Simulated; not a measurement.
# I2O6Li2, r2SCAN: a self-consistent calculation at fixed positions

Program: an electronic-structure code (development build), plane waves with its own PAW datasets. The cell is strained, with displaced atoms. It was generated, and needn't be a real material.

## Input

Lengths are in Å, energies in eV and positions fractional. Keys for the starting density, mixing and convergence are left out.

```yaml
crystal:
  lattice:
    - [2.717357, 4.690601, -0.012574]
    - [-2.700717, 4.680994, -0.010743]
    - [-0.001729, -0.012709, 5.101134]
  atoms:
    - { symbol: I, position: [0.368584, 0.321829, 0.269562] }
    - { symbol: I, position: [0.642933, 0.666135, 0.750659] }
    - { symbol: O, position: [0.305622, 0.664932, 0.012261] }
    - { symbol: O, position: [0.332733, 0.013006, 0.497631] }
    - { symbol: O, position: [0.022689, 0.317495, 0.98451] }
    - { symbol: O, position: [0.672224, 0.330502, 0.481968] }
    - { symbol: O, position: [0.726238, 0.943608, 0.014182] }
    - { symbol: O, position: [0.978883, 0.661314, 0.517888] }
    - { symbol: Li, position: [0.041838, 0.97893, 0.289922] }
    - { symbol: Li, position: [0.979354, 0.980916, 0.759847] }
kpoints:
  mp_grid: { grid: [4, 4, 4], shift: [0.0, 0.0, 0.0] }
magnetization:
  spin_polarized: false
scf:
  occupations: { method: fermi_dirac }
  lower_state_search: "off"
hamiltonian:
  pseudopotentials: { kind: paw }
  xc: r2scan
basis:
  ecutwfc: 500
```

## Result

- Free energy: -18867.2138 eV per cell, -1886.7214 eV per atom (its zero depends on the PAW datasets)
- Energy extrapolated to zero smearing: -18867.2076 eV per cell
- Valence electrons: 76
- k-points at the start of the run: 36
- Spin: not polarised

Electrons near each atom are the smooth valence density's integral over a sphere (radii in Å: I 1.40, O 0.95, Li 1.40). The spheres may overlap, only waves up to 11 Å⁻¹ are summed, and the values aren't ionic charges.

| Atom | Electrons |
|---|---|
| I 1 | 14.86 |
| I 2 | 14.74 |
| O 3 | 5.58 |
| O 4 | 5.62 |
| O 5 | 5.50 |
| O 6 | 5.67 |
| O 7 | 5.52 |
| O 8 | 5.55 |
| Li 9 | 3.11 |
| Li 10 | 3.13 |

Long-wave Fourier components of the smooth valence density, as the integral over the cell of the density times exp(-iG·r), in electrons:

| h k l | d, Å | Re | Im |
|---|---|---|---|
| 0 0 1 | 5.101 | -1.89 | -0.29 |
| 1 0 0 | 4.698 | -9.42 | 0.58 |
| 1 1 0 | 4.686 | -6.37 | 1.01 |
| 0 1 0 | 4.683 | -7.66 | 1.15 |
| 1 0 -1 | 3.461 | 19.4 | -2.13 |
| 1 1 -1 | 3.459 | -18.7 | 1.45 |
| 0 1 -1 | 3.453 | 19.3 | 4.30 |
| 1 0 1 | 3.450 | -13.7 | 2.16 |
| 0 1 1 | 3.447 | -18.7 | 1.90 |
| 1 1 1 | 3.442 | 20.6 | -1.01 |
| 2 1 0 | 2.710 | 6.80 | -0.02 |
| 1 -1 0 | 2.709 | 12.2 | -1.71 |
| 1 2 0 | 2.702 | 7.10 | -0.09 |
| 0 0 2 | 2.550 | 3.18 | 2.79 |

This state isn't known to be the ground state.
